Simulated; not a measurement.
# Cu8Si4Mg4S16, r2SCAN: a self-consistent calculation at fixed positions

Program: an electronic-structure code (development build), plane waves with its own PAW datasets. The cell is a slab in vacuum. It was generated, and needn't be a real material.

## Input

Lengths are in Å, energies in eV and positions fractional. Keys for the starting density, mixing and convergence are left out.

```yaml
crystal:
  lattice:
    - [9.045594, 0.0, 0.0]
    - [-4.473244, 8.690815, 0.0]
    - [0.0, 0.0, 24.1666566]
  atoms:
    - { symbol: Cu, position: [0.928329, 0.432938, 0.45356696] }
    - { symbol: Cu, position: [0.55957, 0.685155, 0.60299663] }
    - { symbol: Cu, position: [0.506022, 0.433474, 0.47967548] }
    - { symbol: Cu, position: [0.143255, 0.713785, 0.63453004] }
    - { symbol: Cu, position: [0.094942, 0.782655, 0.37788095] }
    - { symbol: Cu, position: [0.751563, 0.059441, 0.52979824] }
    - { symbol: Cu, position: [0.701785, 0.838598, 0.39352965] }
    - { symbol: Cu, position: [0.3341, 0.091031, 0.55883792] }
    - { symbol: Si, position: [0.121687, 0.148319, 0.43329161] }
    - { symbol: Si, position: [0.746859, 0.423467, 0.58756496] }
    - { symbol: Si, position: [0.336689, 0.719306, 0.49193455] }
    - { symbol: Si, position: [0.005454, 0.001211, 0.64827572] }
    - { symbol: Mg, position: [0.494556, 0.095213, 0.40750592] }
    - { symbol: Mg, position: [0.138832, 0.360501, 0.56177451] }
    - { symbol: Mg, position: [0.308766, 0.506036, 0.35172429] }
    - { symbol: Mg, position: [0.959432, 0.803527, 0.5137996] }
    - { symbol: S, position: [0.14784, 0.25249, 0.36088265] }
    - { symbol: S, position: [0.780702, 0.496063, 0.51829265] }
    - { symbol: S, position: [0.753487, 0.315739, 0.37541571] }
    - { symbol: S, position: [0.431505, 0.575461, 0.52977518] }
    - { symbol: S, position: [0.954842, 0.910273, 0.43230009] }
    - { symbol: S, position: [0.63341, 0.168658, 0.5953676] }
    - { symbol: S, position: [0.577124, 0.916362, 0.46566734] }
    - { symbol: S, position: [0.20088, 0.160115, 0.61443237] }
    - { symbol: S, position: [0.96339, 0.198547, 0.48740013] }
    - { symbol: S, position: [0.651214, 0.50559, 0.63814754] }
    - { symbol: S, position: [0.564585, 0.554111, 0.38720615] }
    - { symbol: S, position: [0.231478, 0.838995, 0.54682232] }
    - { symbol: S, position: [0.370625, 0.217563, 0.46363818] }
    - { symbol: S, position: [0.006487, 0.468195, 0.62432386] }
    - { symbol: S, position: [0.167859, 0.628587, 0.40707662] }
    - { symbol: S, position: [0.826634, 0.884952, 0.58739541] }
kpoints:
  mp_grid: { grid: [3, 2, 1], shift: [0.0, 0.5, 0.0] }
magnetization:
  spin_polarized: false
scf:
  occupations: { method: fermi_dirac }
  lower_state_search: "off"
hamiltonian:
  pseudopotentials: { kind: paw }
  xc: r2scan
efield:
  axis: 3
  dipole_correction: true
  amplitude: 0.15
basis:
  ecutwfc: 500
```

## Result

- Free energy: -77812.5561 eV per cell, -2431.6424 eV per atom (its zero depends on the PAW datasets)
- Energy extrapolated to zero smearing: -77812.3524 eV per cell
- Valence electrons: 304
- k-points at the start of the run: 3
- Spin: not polarised

Electrons near each atom are the smooth valence density's integral over a sphere (radii in Å: Cu 1.40, Si 1.40, Mg 1.40, S 1.32). The spheres may overlap, only waves up to 11 Å⁻¹ are summed, and the values aren't ionic charges.

| Atom | Electrons |
|---|---|
| Cu 1 | 18.42 |
| Cu 2 | 18.55 |
| Cu 3 | 19.12 |
| Cu 4 | 18.33 |
| Cu 5 | 18.49 |
| Cu 6 | 18.89 |
| Cu 7 | 18.37 |
| Cu 8 | 18.68 |
| Si 9 | 4.26 |
| Si 10 | 4.85 |
| Si 11 | 3.49 |
| Si 12 | 3.73 |
| Mg 13 | 8.86 |
| Mg 14 | 8.94 |
| Mg 15 | 9.14 |
| Mg 16 | 9.11 |
| S 17 | 5.60 |
| S 18 | 5.84 |
| S 19 | 5.15 |
| S 20 | 5.67 |
| S 21 | 5.62 |
| S 22 | 5.33 |
| S 23 | 5.50 |
| S 24 | 5.74 |
| S 25 | 5.71 |
| S 26 | 5.61 |
| S 27 | 5.28 |
| S 28 | 5.50 |
| S 29 | 5.87 |
| S 30 | 5.44 |
| S 31 | 5.54 |
| S 32 | 5.54 |

Long-wave Fourier components of the smooth valence density, as its integral over the cell times exp(-iG·r), in electrons:

| h k l | d, Å | Re | Im |
|---|---|---|---|
| 0 0 1 | 24.167 | -256 | -1.06 |
| 0 0 2 | 12.083 | 139 | 0.47 |
| 0 1 0 | 8.691 | -9.61 | 22.3 |
| 0 1 1 | 8.178 | 2.73 | -9.41 |
| 0 1 -1 | 8.178 | 6.78 | -13.3 |
| 0 0 3 | 8.056 | -16.7 | 2.71 |
| 1 0 0 | 8.043 | 1.94 | 1.16 |
| 1 -1 0 | 8.005 | 5.17 | -5.21 |
| 1 0 1 | 7.631 | 6.29 | -8.71 |
| 1 0 -1 | 7.631 | -2.50 | -3.93 |
| 1 -1 1 | 7.599 | 0.43 | 1.20 |
| 1 -1 -1 | 7.599 | -10.2 | 7.19 |
| 0 1 2 | 7.055 | 5.69 | -20.0 |
| 0 1 -2 | 7.055 | 4.66 | -10.3 |

This state isn't known to be the ground state.
